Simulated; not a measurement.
# V2O8Ho2, PBE: a self-consistent calculation at fixed positions

Program: an electronic-structure code (development build), plane waves with its own PAW datasets. The cell is a slab in vacuum. It was generated, and needn't be a real material.

## Input

Lengths are in Å, energies in eV and positions fractional. Keys for the starting density, mixing and convergence are left out.

```yaml
crystal:
  lattice:
    - [6.079758, 0.0, 0.0]
    - [-2.847294, 5.461478, 0.0]
    - [0.0, 0.0, 13.188576]
  atoms:
    - { symbol: V, position: [0.299566, 0.691651, 0.154857] }
    - { symbol: V, position: [0.796714, 0.684328, 0.334697] }
    - { symbol: O, position: [0.215072, 0.416791, 0.221164] }
    - { symbol: O, position: [0.708024, 0.426477, 0.263986] }
    - { symbol: O, position: [0.032955, 0.61268, 0.080287] }
    - { symbol: O, position: [0.032345, 0.117582, 0.035517] }
    - { symbol: O, position: [0.879151, 0.950737, 0.264243] }
    - { symbol: O, position: [0.564886, 0.780859, 0.082653] }
    - { symbol: O, position: [0.563361, 0.27648, 0.037112] }
    - { symbol: O, position: [0.374186, 0.954329, 0.217641] }
    - { symbol: Ho, position: [0.813234, 0.194921, 0.148837] }
    - { symbol: Ho, position: [0.306191, 0.188449, 0.328919] }
kpoints:
  mp_grid: { grid: [4, 4, 1], shift: [0.0, 0.0, 0.0] }
magnetization:
  spin_polarized: false
scf:
  occupations: { method: fermi_dirac }
  lower_state_search: "off"
hamiltonian:
  pseudopotentials: { kind: paw }
  xc: pbe
basis:
  ecutwfc: 420
```

## Result

- Free energy: -32995.2143 eV per cell, -2749.6012 eV per atom (its zero depends on the PAW datasets)
- Energy extrapolated to zero smearing: -32994.3771 eV per cell
- Valence electrons: 116
- k-points at the start of the run: 10
- Spin: not polarised

Electrons near each atom are the smooth valence density's integral over a sphere (radii in Å: V 1.40, O 0.95, Ho 1.40). The spheres may overlap, only waves up to 11 Å⁻¹ are summed, and the values aren't ionic charges.

| Atom | Electrons |
|---|---|
| V 1 | 14.57 |
| V 2 | 13.12 |
| O 3 | 5.72 |
| O 4 | 5.70 |
| O 5 | 5.53 |
| O 6 | 5.24 |
| O 7 | 5.66 |
| O 8 | 5.56 |
| O 9 | 5.20 |
| O 10 | 5.76 |
| Ho 11 | 18.95 |
| Ho 12 | 18.98 |

Long-wave Fourier components of the smooth valence density, as its integral over the cell times exp(-iG·r), in electrons:

| h k l | d, Å | Re | Im |
|---|---|---|---|
| 0 0 1 | 13.189 | 26.7 | -87.2 |
| 0 0 2 | 6.594 | -31.3 | -19.8 |
| 0 1 0 | 5.462 | 5.19 | -14.8 |
| 1 0 0 | 5.391 | 1.07 | 1.60 |
| 1 -1 0 | 5.232 | 0.43 | -0.41 |
| 0 1 1 | 5.046 | -9.25 | -6.16 |
| 0 1 -1 | 5.046 | 11.1 | 1.05 |
| 1 0 1 | 4.990 | 2.90 | 5.54 |
| 1 0 -1 | 4.990 | 3.68 | 5.78 |
| 1 -1 1 | 4.863 | -23.8 | 19.0 |
| 1 -1 -1 | 4.863 | -21.9 | 20.9 |
| 0 0 3 | 4.396 | 6.91 | -4.23 |
| 0 1 2 | 4.206 | 0.54 | 4.18 |
| 0 1 -2 | 4.206 | -3.29 | 3.02 |

This state isn't known to be the ground state.
